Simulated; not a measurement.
# Re4N8, r2SCAN: a self-consistent calculation at fixed positions

Program: an electronic-structure code (development build), plane waves with its own PAW datasets. The cell is strained, with displaced atoms. It was generated, and needn't be a real material.

## Input

Lengths are in Å, energies in eV and positions fractional. Keys for the starting density, mixing and convergence are left out.

```yaml
crystal:
  lattice:
    - [3.540807, -0.068516, -0.034587]
    - [-0.121085, 6.422528, -0.060429]
    - [-1.81349, -0.009185, 4.692064]
  atoms:
    - { symbol: Re, position: [0.337978, 0.351613, 0.190802] }
    - { symbol: Re, position: [0.629855, 0.839469, 0.319919] }
    - { symbol: Re, position: [0.723926, 0.650728, 0.783867] }
    - { symbol: Re, position: [0.289326, 0.187376, 0.671543] }
    - { symbol: "N", position: [0.173678, 0.0301, 0.000616] }
    - { symbol: "N", position: [0.817635, 0.513135, 0.448906] }
    - { symbol: "N", position: [0.828653, 0.963688, 0.929142] }
    - { symbol: "N", position: [0.185931, 0.441503, 0.514097] }
    - { symbol: "N", position: [0.258447, 0.623512, 0.029798] }
    - { symbol: "N", position: [0.789153, 0.121287, 0.501157] }
    - { symbol: "N", position: [0.678755, 0.391035, 0.984747] }
    - { symbol: "N", position: [0.327698, 0.873617, 0.546303] }
kpoints:
  mp_grid: { grid: [6, 3, 4], shift: [0.5, 0.0, 0.0] }
magnetization:
  spin_polarized: false
scf:
  occupations: { method: fermi_dirac, width: 0.0103 }
  lower_state_search: "off"
hamiltonian:
  pseudopotentials: { kind: paw }
  xc: r2scan
basis:
  ecutwfc: 500
```

## Result

- Free energy: -46592.8919 eV per cell, -3882.7410 eV per atom (its zero depends on the PAW datasets)
- Energy extrapolated to zero smearing: -46592.8914 eV per cell
- Valence electrons: 100
- k-points at the start of the run: 36
- Spin: not polarised

Electrons near each atom are the smooth valence density's integral over a sphere (radii in Å: Re 1.40, N 1.02). The spheres may overlap, only waves up to 11 Å⁻¹ are summed, and the values aren't ionic charges.

| Atom | Electrons |
|---|---|
| Re 1 | 14.77 |
| Re 2 | 14.36 |
| Re 3 | 14.53 |
| Re 4 | 15.13 |
| N 5 | 5.71 |
| N 6 | 5.56 |
| N 7 | 5.65 |
| N 8 | 5.78 |
| N 9 | 5.30 |
| N 10 | 5.42 |
| N 11 | 5.30 |
| N 12 | 5.17 |

Long-wave Fourier components of the smooth valence density, as the integral over the cell of the density times exp(-iG·r), in electrons:

| h k l | d, Å | Re | Im |
|---|---|---|---|
| 0 1 0 | 6.418 | -3.57 | -1.56 |
| 0 0 1 | 4.673 | -3.81 | 1.97 |
| 0 1 -1 | 3.813 | -4.54 | -1.04 |
| 0 1 1 | 3.744 | -4.17 | 2.85 |
| 1 0 -1 | 3.331 | 3.33 | -6.89 |
| 1 0 0 | 3.288 | -11.0 | -1.08 |
| 0 2 0 | 3.209 | -2.07 | 3.77 |
| 1 -1 -1 | 2.993 | -6.97 | -9.26 |
| 1 -1 0 | 2.978 | 19.1 | 1.45 |
| 1 1 -1 | 2.922 | 0.81 | 6.73 |
| 1 1 0 | 2.877 | -16.8 | -1.92 |
| 0 2 -1 | 2.670 | -17.3 | 0.93 |
| 0 2 1 | 2.622 | 23.4 | -2.08 |
| 1 0 -2 | 2.361 | 29.3 | -3.60 |

This state isn't known to be the ground state.
